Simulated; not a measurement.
# Te6Ni4Ti2, PBE: a self-consistent calculation at fixed positions

Program: an electronic-structure code (development build), plane waves with its own PAW datasets. The cell is a known structure type with other elements put in, at an estimated volume. It was generated, and needn't be a real material.

## Input

Lengths are in Å, energies in eV and positions fractional. Keys for the starting density, mixing and convergence are left out.

```yaml
crystal:
  lattice:
    - [0.0, 3.907541, 0.0]
    - [9.710289, -1.953771, 0.0]
    - [0.716015, 0.0, -6.92876]
  atoms:
    - { symbol: Te, position: [0.418, 0.836, 0.86962] }
    - { symbol: Te, position: [0.582, 0.164, 0.13038] }
    - { symbol: Te, position: [0.08798, 0.17596, 0.67275] }
    - { symbol: Te, position: [0.91202, 0.82404, 0.32725] }
    - { symbol: Ni, position: [0.95531, 0.91062, 0.6541] }
    - { symbol: Ni, position: [0.04469, 0.08938, 0.3459] }
    - { symbol: Ni, position: [0.28681, 0.57362, 0.92889] }
    - { symbol: Ni, position: [0.71319, 0.42638, 0.07111] }
    - { symbol: Ti, position: [0.35326, 0.70652, 0.5601] }
    - { symbol: Ti, position: [0.64674, 0.29348, 0.4399] }
    - { symbol: Te, position: [0.24751, 0.49502, 0.2908] }
    - { symbol: Te, position: [0.75249, 0.50498, 0.7092] }
kpoints:
  mp_grid: { grid: [5, 2, 3], shift: [0.0, 0.5, 0.5] }
magnetization:
  spin_polarized: false
scf:
  occupations: { method: fermi_dirac }
  lower_state_search: "off"
hamiltonian:
  pseudopotentials: { kind: paw }
  xc: pbe
basis:
  ecutwfc: 420
```

## Result

- Free energy: -70242.9085 eV per cell, -5853.5757 eV per atom (its zero depends on the PAW datasets)
- Energy extrapolated to zero smearing: -70242.7429 eV per cell
- Valence electrons: 192
- k-points at the start of the run: 15
- Spin: not polarised

Electrons near each atom are the smooth valence density's integral over a sphere (radii in Å: Te 1.40, Ni 1.38, Ti 1.40). The spheres may overlap, only waves up to 11 Å⁻¹ are summed, and the values aren't ionic charges.

| Atom | Electrons |
|---|---|
| Te 1 | 14.25 |
| Te 2 | 14.25 |
| Te 3 | 14.24 |
| Te 4 | 14.24 |
| Ni 5 | 17.75 |
| Ni 6 | 17.75 |
| Ni 7 | 17.74 |
| Ni 8 | 17.74 |
| Ti 9 | 10.95 |
| Ti 10 | 10.95 |
| Te 11 | 14.25 |
| Te 12 | 14.25 |

Long-wave Fourier components of the smooth valence density, as its integral over the cell times exp(-iG·r), in electrons:

| h k l | d, Å | Re | Im |
|---|---|---|---|
| 0 1 0 | 9.659 | -8.84 | 0.00 |
| 0 0 1 | 6.929 | -9.57 | 0.00 |
| 0 1 1 | 5.926 | -51.5 | 0.00 |
| 0 1 -1 | 5.374 | -2.44 | 0.00 |
| 0 2 0 | 4.829 | 14.8 | 0.00 |
| 0 2 1 | 4.168 | 10.6 | 0.00 |
| 1 0 0 | 3.830 | 11.5 | 0.00 |
| 1 -1 0 | 3.830 | 11.5 | 0.00 |
| 0 2 -1 | 3.784 | 21.7 | 0.00 |
| 0 0 2 | 3.464 | -12.1 | 0.00 |
| 1 0 1 | 3.381 | -25.9 | 0.00 |
| 1 -1 -1 | 3.381 | -25.9 | 0.00 |
| 0 1 2 | 3.373 | -33.6 | 0.00 |
| 1 1 0 | 3.341 | 48.6 | 0.00 |

This state isn't known to be the ground state.
